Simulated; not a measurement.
# NbCl3, BLYP: a self-consistent calculation at fixed positions

Program: an electronic-structure code (development build), plane waves with its own PAW datasets. The cell is a known structure type with other elements put in, at an estimated volume. It was generated, and needn't be a real material.

## Input

Lengths are in Å, energies in eV and positions fractional. Keys for the starting density, mixing and convergence are left out.

```yaml
crystal:
  lattice:
    - [4.858088, 0.0, 0.0]
    - [0.0, 4.858088, 0.0]
    - [0.0, 0.0, 4.858088]
  atoms:
    - { symbol: Nb, position: [0.0, 0.0, 0.0] }
    - { symbol: Cl, position: [0.5, 0.0, 0.0] }
    - { symbol: Cl, position: [0.0, 0.5, 0.0] }
    - { symbol: Cl, position: [0.0, 0.0, 0.5] }
kpoints:
  mp_grid: { grid: [4, 4, 4], shift: [0.0, 0.0, 0.0] }
magnetization:
  spin_polarized: false
scf:
  occupations: { method: fermi_dirac }
  lower_state_search: "off"
hamiltonian:
  pseudopotentials: { kind: paw }
  xc: blyp
basis:
  ecutwfc: 420
```

## Result

- Free energy: -7823.2224 eV per cell, -1955.8056 eV per atom (its zero depends on the PAW datasets)
- Energy extrapolated to zero smearing: -7823.1737 eV per cell
- Valence electrons: 34
- k-points at the start of the run: 10
- Spin: not polarised

Electrons near each atom are the smooth valence density's integral over a sphere (radii in Å: Nb 1.40, Cl 1.28). The spheres may overlap, only waves up to 11 Å⁻¹ are summed, and the values aren't ionic charges.

| Atom | Electrons |
|---|---|
| Nb 1 | 11.33 |
| Cl 2 | 6.32 |
| Cl 3 | 6.32 |
| Cl 4 | 6.32 |

Long-wave Fourier components of the smooth valence density, as the integral over the cell of the density times exp(-iG·r), in electrons:

| h k l | d, Å | Re | Im |
|---|---|---|---|
| 0 0 1 | 4.858 | 15.0 | 0.00 |
| 0 1 0 | 4.858 | 15.0 | 0.00 |
| 1 0 0 | 4.858 | 15.0 | 0.00 |
| 0 1 1 | 3.435 | 3.49 | 0.00 |
| 0 1 -1 | 3.435 | 3.49 | 0.00 |
| 1 0 1 | 3.435 | 3.49 | 0.00 |
| 1 0 -1 | 3.435 | 3.49 | 0.00 |
| 1 1 0 | 3.435 | 3.49 | 0.00 |
| 1 -1 0 | 3.435 | 3.49 | 0.00 |
| 1 1 1 | 2.805 | -3.24 | 0.00 |
| 1 1 -1 | 2.805 | -3.24 | 0.00 |
| 1 -1 1 | 2.805 | -3.24 | 0.00 |
| 1 -1 -1 | 2.805 | -3.24 | 0.00 |
| 0 0 2 | 2.429 | 12.5 | 0.00 |

This state isn't known to be the ground state.
